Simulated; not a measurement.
# CoTi, a composed functional: a self-consistent calculation at fixed positions

Program: an electronic-structure code (development build), plane waves with its own PAW datasets. The cell is a known structure type with other elements put in, at an estimated volume. It was generated, and needn't be a real material.

## Input

Lengths are in Å, energies in eV and positions fractional. Keys for the starting density, mixing and convergence are left out.

```yaml
crystal:
  lattice:
    - [2.969794, 0.0, 0.0]
    - [0.0, 2.969794, 0.0]
    - [0.0, 0.0, 2.969794]
  atoms:
    - { symbol: Co, position: [0.0, 0.0, 0.0] }
    - { symbol: Ti, position: [0.5, 0.5, 0.5] }
kpoints:
  mp_grid: { grid: [6, 6, 6], shift: [0.5, 0.5, 0.5] }
magnetization:
  spin_polarized: false
scf:
  occupations: { method: fermi_dirac }
  lower_state_search: "off"
hamiltonian:
  pseudopotentials: { kind: paw }
  xc:
    exchange: { pbe: { weight: 1.0, kappa: 0.483, mu: 0.1499 } }
    correlation: lyp
basis:
  ecutwfc: 420
```

## Result

- Free energy: -7573.8976 eV per cell, -3786.9488 eV per atom (its zero depends on the PAW datasets)
- Energy extrapolated to zero smearing: -7573.8474 eV per cell
- Valence electrons: 29
- k-points at the start of the run: 10
- Spin: not polarised

Electrons near each atom are the smooth valence density's integral over a sphere (radii in Å: Co 1.39, Ti 1.40). The spheres may overlap, only waves up to 11 Å⁻¹ are summed, and the values aren't ionic charges.

| Atom | Electrons |
|---|---|
| Co 1 | 17.00 |
| Ti 2 | 11.24 |

Long-wave Fourier components of the smooth valence density, as its integral over the cell times exp(-iG·r), in electrons:

| h k l | d, Å | Re | Im |
|---|---|---|---|
| 0 0 1 | 2.970 | 5.33 | 0.00 |
| 0 1 0 | 2.970 | 5.33 | 0.00 |
| 1 0 0 | 2.970 | 5.33 | 0.00 |
| 0 1 1 | 2.100 | 15.0 | 0.00 |
| 0 1 -1 | 2.100 | 15.0 | 0.00 |
| 1 0 1 | 2.100 | 15.0 | 0.00 |
| 1 0 -1 | 2.100 | 15.0 | 0.00 |
| 1 1 0 | 2.100 | 15.0 | 0.00 |
| 1 -1 0 | 2.100 | 15.0 | 0.00 |
| 1 1 1 | 1.715 | 4.34 | 0.00 |
| 1 1 -1 | 1.715 | 4.34 | 0.00 |
| 1 -1 1 | 1.715 | 4.34 | 0.00 |
| 1 -1 -1 | 1.715 | 4.34 | 0.00 |
| 0 0 2 | 1.485 | 9.87 | 0.00 |

This state isn't known to be the ground state.
